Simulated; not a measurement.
# Zn4Er2, a composed functional: a self-consistent calculation at fixed positions

Program: an electronic-structure code (development build), plane waves with its own PAW datasets. The cell is a known structure type with other elements put in, at an estimated volume. It was generated, and needn't be a real material.

## Input

Lengths are in Å, energies in eV and positions fractional. Keys for the starting density, mixing and convergence are left out.

```yaml
crystal:
  lattice:
    - [-2.198061, 3.445596, 3.766901]
    - [4.396123, 0.0, 0.0]
    - [2.198061, 3.445596, -3.766901]
  atoms:
    - { symbol: Zn, position: [0.205, 0.167, 0.871] }
    - { symbol: Zn, position: [0.629, 0.167, 0.295] }
    - { symbol: Zn, position: [0.795, 0.833, 0.129] }
    - { symbol: Zn, position: [0.371, 0.833, 0.705] }
    - { symbol: Er, position: [0.81, 0.56, 0.69] }
    - { symbol: Er, position: [0.19, 0.44, 0.31] }
kpoints:
  mp_grid: { grid: [4, 5, 4], shift: [0.0, 0.0, 0.0] }
magnetization:
  spin_polarized: false
scf:
  occupations: { method: gaussian, width: 0.0567 }
  lower_state_search: "off"
hamiltonian:
  pseudopotentials: { kind: paw }
  xc: { exchange: rpw86, correlation: lda }
basis:
  ecutwfc: 420
```

## Result

- Free energy: -37992.7730 eV per cell, -6332.1288 eV per atom (its zero depends on the PAW datasets)
- Energy extrapolated to zero smearing: -37992.7294 eV per cell
- Valence electrons: 92
- k-points at the start of the run: 27
- Spin: not polarised

Electrons near each atom are the smooth valence density's integral over a sphere (radii in Å: Zn 1.40, Er 1.40). The spheres may overlap, only waves up to 11 Å⁻¹ are summed, and the values aren't ionic charges.

| Atom | Electrons |
|---|---|
| Zn 1 | 11.48 |
| Zn 2 | 11.48 |
| Zn 3 | 11.48 |
| Zn 4 | 11.48 |
| Er 5 | 20.13 |
| Er 6 | 20.13 |

Long-wave Fourier components of the smooth valence density, as its integral over the cell times exp(-iG·r), in electrons:

| h k l | d, Å | Re | Im |
|---|---|---|---|
| 0 0 1 | 5.085 | -5.12 | 0.00 |
| 1 0 0 | 5.085 | 5.12 | 0.00 |
| 0 1 0 | 3.797 | -11.9 | 0.00 |
| 1 -1 -1 | 3.797 | -11.9 | 0.00 |
| 1 0 -1 | 3.767 | 5.00 | 0.00 |
| 1 0 1 | 3.446 | 0.83 | 0.00 |
| 0 1 -1 | 2.642 | 24.7 | 0.00 |
| 1 1 0 | 2.642 | -24.7 | 0.00 |
| 1 -1 -2 | 2.642 | 24.7 | 0.00 |
| 2 -1 -1 | 2.642 | -24.7 | 0.00 |
| 0 1 2 | 2.552 | 37.8 | 0.00 |
| 1 1 1 | 2.552 | 37.8 | 0.00 |
| 1 -1 1 | 2.552 | 37.8 | 0.00 |
| 2 -1 0 | 2.552 | 37.8 | 0.00 |

This state isn't known to be the ground state.
